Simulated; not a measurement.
# Ni4Cd8, a composed functional: a self-consistent calculation at fixed positions

Program: an electronic-structure code (development build), plane waves with its own PAW datasets. The cell is a known structure type with other elements put in, at an estimated volume. It was generated, and needn't be a real material.

## Input

Lengths are in Å, energies in eV and positions fractional. Keys for the starting density, mixing and convergence are left out.

```yaml
crystal:
  lattice:
    - [5.834641, 0.0, 0.0]
    - [0.0, 5.834641, 0.0]
    - [0.0, 0.0, 5.834641]
  atoms:
    - { symbol: Ni, position: [0.0, 0.0, 0.0] }
    - { symbol: Ni, position: [0.5, 0.0, 0.5] }
    - { symbol: Ni, position: [0.5, 0.5, 0.0] }
    - { symbol: Ni, position: [0.0, 0.5, 0.5] }
    - { symbol: Cd, position: [0.3896, 0.3896, 0.3896] }
    - { symbol: Cd, position: [0.1104, 0.6104, 0.8896] }
    - { symbol: Cd, position: [0.8896, 0.1104, 0.6104] }
    - { symbol: Cd, position: [0.6104, 0.8896, 0.1104] }
    - { symbol: Cd, position: [0.6104, 0.6104, 0.6104] }
    - { symbol: Cd, position: [0.8896, 0.3896, 0.1104] }
    - { symbol: Cd, position: [0.1104, 0.8896, 0.3896] }
    - { symbol: Cd, position: [0.3896, 0.1104, 0.8896] }
kpoints:
  mp_grid: { grid: [3, 3, 3], shift: [0.0, 0.0, 0.0] }
magnetization:
  spin_polarized: false
scf:
  occupations: { method: fermi_dirac }
  lower_state_search: "off"
hamiltonian:
  pseudopotentials: { kind: paw }
  xc: { exchange: r2scan, correlation: pbe }
basis:
  ecutwfc: 500
```

## Result

- Free energy: -89511.1230 eV per cell, -7459.2603 eV per atom (its zero depends on the PAW datasets)
- Energy extrapolated to zero smearing: -89511.0373 eV per cell
- Valence electrons: 232
- k-points at the start of the run: 4
- Spin: not polarised

Electrons near each atom are the smooth valence density's integral over a sphere (radii in Å: Ni 1.38, Cd 1.40). The spheres may overlap, only waves up to 11 Å⁻¹ are summed, and the values aren't ionic charges.

| Atom | Electrons |
|---|---|
| Ni 1 | 18.00 |
| Ni 2 | 18.00 |
| Ni 3 | 18.00 |
| Ni 4 | 18.00 |
| Cd 5 | 19.16 |
| Cd 6 | 19.16 |
| Cd 7 | 19.16 |
| Cd 8 | 19.16 |
| Cd 9 | 19.16 |
| Cd 10 | 19.16 |
| Cd 11 | 19.16 |
| Cd 12 | 19.16 |

Long-wave Fourier components of the smooth valence density, as its integral over the cell times exp(-iG·r), in electrons:

| h k l | d, Å | Re | Im |
|---|---|---|---|
| 1 1 1 | 3.369 | 5.07 | 0.00 |
| 1 1 -1 | 3.369 | 5.07 | 0.00 |
| 1 -1 1 | 3.369 | 5.07 | 0.00 |
| 1 -1 -1 | 3.369 | 5.07 | 0.00 |
| 0 0 2 | 2.917 | 73.4 | 0.00 |
| 0 2 0 | 2.917 | 73.4 | 0.00 |
| 2 0 0 | 2.917 | 73.4 | 0.00 |
| 0 2 1 | 2.609 | 60.8 | 0.00 |
| 0 2 -1 | 2.609 | -60.8 | 0.00 |
| 1 0 2 | 2.609 | 60.8 | 0.00 |
| 1 0 -2 | 2.609 | -60.8 | 0.00 |
| 2 1 0 | 2.609 | 60.8 | 0.00 |
| 2 -1 0 | 2.609 | -60.8 | 0.00 |
| 1 1 2 | 2.382 | -43.1 | 0.00 |

This state isn't known to be the ground state.
